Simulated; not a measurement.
# K4Cd8Se7, a composed functional: a self-consistent calculation at fixed positions

Program: an electronic-structure code (development build), plane waves with its own PAW datasets. The cell is a crystal's, with a point defect. It was generated, and needn't be a real material.

## Input

Lengths are in Å, energies in eV and positions fractional. Keys for the starting density, mixing and convergence are left out.

```yaml
crystal:
  lattice:
    - [-6.021769, 5.996898, -0.001271]
    - [6.099634, 6.074379, -0.000842]
    - [3.030092, 0.020638, -7.42971]
  atoms:
    - { symbol: K, position: [0.250823, 0.247471, 0.002453] }
    - { symbol: K, position: [0.746452, 0.250587, 0.997643] }
    - { symbol: K, position: [0.74068, 0.756194, 0.988807] }
    - { symbol: K, position: [0.247704, 0.75619, 0.994069] }
    - { symbol: Cd, position: [0.375145, 0.87772, 0.495767] }
    - { symbol: Cd, position: [0.883627, 0.874027, 0.516574] }
    - { symbol: Cd, position: [0.875121, 0.373068, 0.492475] }
    - { symbol: Cd, position: [0.3633, 0.383735, 0.507471] }
    - { symbol: Cd, position: [0.120638, 0.626866, 0.506877] }
    - { symbol: Cd, position: [0.615337, 0.614849, 0.496022] }
    - { symbol: Cd, position: [0.63011, 0.117778, 0.510013] }
    - { symbol: Cd, position: [0.132842, 0.121637, 0.507637] }
    - { symbol: Se, position: [0.431671, 0.564302, 0.711875] }
    - { symbol: Se, position: [0.91789, 0.589122, 0.714567] }
    - { symbol: Se, position: [0.929488, 0.072135, 0.718209] }
    - { symbol: Se, position: [0.429622, 0.06577, 0.715522] }
    - { symbol: Se, position: [0.561787, 0.927878, 0.281983] }
    - { symbol: Se, position: [0.079782, 0.936385, 0.303684] }
    - { symbol: Se, position: [0.575537, 0.431921, 0.285755] }
kpoints:
  mp_grid: { grid: [3, 2, 3], shift: [0.0, 0.0, 0.5] }
magnetization:
  spin_polarized: false
scf:
  occupations: { method: gaussian, width: 0.0218 }
  lower_state_search: "off"
hamiltonian:
  pseudopotentials: { kind: paw }
  xc: { exchange: { slater: 0.26, rpbe: 0.74 }, correlation: lyp }
basis:
  ecutwfc: 420
```

## Result

- Free energy: -109859.6356 eV per cell, -5782.0861 eV per atom (its zero depends on the PAW datasets)
- Energy extrapolated to zero smearing: -109859.6349 eV per cell
- Valence electrons: 308
- k-points at the start of the run: 10
- Spin: not polarised

Electrons near each atom are the smooth valence density's integral over a sphere (radii in Å: K 1.40, Cd 1.40, Se 1.40). The spheres may overlap, only waves up to 11 Å⁻¹ are summed, and the values aren't ionic charges.

| Atom | Electrons |
|---|---|
| K 1 | 7.80 |
| K 2 | 7.81 |
| K 3 | 7.81 |
| K 4 | 7.80 |
| Cd 5 | 18.91 |
| Cd 6 | 18.90 |
| Cd 7 | 18.81 |
| Cd 8 | 18.85 |
| Cd 9 | 18.83 |
| Cd 10 | 18.89 |
| Cd 11 | 18.85 |
| Cd 12 | 18.89 |
| Se 13 | 15.16 |
| Se 14 | 15.12 |
| Se 15 | 15.13 |
| Se 16 | 15.13 |
| Se 17 | 15.07 |
| Se 18 | 15.16 |
| Se 19 | 15.08 |

Long-wave Fourier components of the smooth valence density, as its integral over the cell times exp(-iG·r), in electrons:

| h k l | d, Å | Re | Im |
|---|---|---|---|
| 0 1 0 | 8.268 | 14.9 | 8.04 |
| 1 0 0 | 8.172 | -14.2 | 4.10 |
| 0 0 1 | 7.430 | -141 | 19.6 |
| 0 1 1 | 6.498 | 1.17 | -12.3 |
| 1 0 -1 | 6.449 | -3.63 | -12.4 |
| 1 1 0 | 6.035 | 15.8 | -2.78 |
| 1 -1 0 | 5.612 | 10.3 | -12.6 |
| 1 -1 -1 | 5.611 | 6.11 | 6.52 |
| 0 1 -1 | 4.891 | -5.84 | 6.24 |
| 1 0 1 | 4.871 | 3.83 | 15.6 |
| 1 1 1 | 4.685 | -14.3 | -12.2 |
| 1 1 -1 | 4.684 | 2.19 | 13.0 |
| 0 2 1 | 4.134 | 24.9 | 7.68 |
| 0 2 0 | 4.134 | 37.2 | -10.5 |

This state isn't known to be the ground state.
